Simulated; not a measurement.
# O4SLi, LC-ωPBE: a self-consistent calculation at fixed positions

Program: an electronic-structure code (development build), plane waves with its own PAW datasets. The system is an isolated atom, molecule or cluster in a periodic box.

## Input

Lengths are in Å, energies in eV and positions fractional. Keys for the starting density, mixing and convergence are left out.

```yaml
crystal:
  lattice:
    - [11.783255, 0.0, 0.0]
    - [0.0, 9.861706, 0.0]
    - [0.0, 0.0, 10.51362]
  atoms:
    - { symbol: O, position: [0.511203765, 0.602491248, 0.574849397], spin: 0.1667 }
    - { symbol: S, position: [0.455109841, 0.506392906, 0.508118204], spin: 0.1667 }
    - { symbol: O, position: [0.50173551, 0.495580214, 0.378801618], spin: 0.1667 }
    - { symbol: O, position: [0.335277051, 0.534352107, 0.494768411], spin: 0.1667 }
    - { symbol: O, position: [0.467210465, 0.376265015, 0.570474293], spin: 0.1667 }
    - { symbol: Li, position: [0.664722949, 0.623734985, 0.621198382], spin: 0.1667 }
kpoints:
  mp_grid: { grid: [1, 1, 1], shift: [0, 0, 0] }
magnetization:
  spin_polarized: true
scf:
  occupations: { method: fermi_dirac }
hamiltonian:
  pseudopotentials: { kind: paw }
  xc: lc_wpbe
basis:
  ecutwfc: 420
```

## Result

- Free energy: -3376.3987 eV per cell, -562.7331 eV per atom (its zero depends on the PAW datasets)
- Energy extrapolated to zero smearing: -3376.3987 eV per cell
- Valence electrons: 33
- k-points at the start of the run: 1
- Spin: collinear
- Total spin moment of the cell: about 1.0 μB

Electrons near each atom are the smooth valence density's integral over a sphere (radii in Å: O 0.95, S 1.32, Li 1.40). The spheres may overlap, only waves up to 11 Å⁻¹ are summed, and the values aren't ionic charges. The spin moments are the program's own, from other spheres that don't overlap.

| Atom | Electrons | Spin moment, μB |
|---|---|---|
| O 1 | 6.19 | -0.01 |
| S 2 | 11.25 | -0.01 |
| O 3 | 5.84 | 0.28 |
| O 4 | 5.88 | 0.27 |
| O 5 | 5.90 | 0.22 |
| Li 6 | 2.54 | 0.00 |

Long-wave Fourier components of the smooth valence density, as its integral over the cell times exp(-iG·r), in electrons:

| h k l | d, Å | Re | Im |
|---|---|---|---|
| 1 0 0 | 11.783 | -27.7 | -5.60 |
| 0 0 1 | 10.514 | -28.2 | 2.76 |
| 0 1 0 | 9.862 | -27.8 | 2.25 |
| 1 0 1 | 7.845 | 22.5 | 3.72 |
| 1 0 -1 | 7.845 | 24.4 | 7.84 |
| 1 1 0 | 7.563 | 22.0 | 4.46 |
| 1 -1 0 | 7.563 | 24.4 | 6.39 |
| 0 1 1 | 7.193 | 22.9 | -2.84 |
| 0 1 -1 | 7.193 | 24.8 | -0.88 |
| 1 1 1 | 6.139 | -17.6 | -5.53 |
| 1 1 -1 | 6.139 | -20.0 | -3.93 |
| 1 -1 1 | 6.139 | -20.2 | -4.43 |
| 1 -1 -1 | 6.139 | -20.5 | -8.16 |
| 2 0 0 | 5.892 | 16.8 | 6.67 |

This state isn't known to be the ground state.
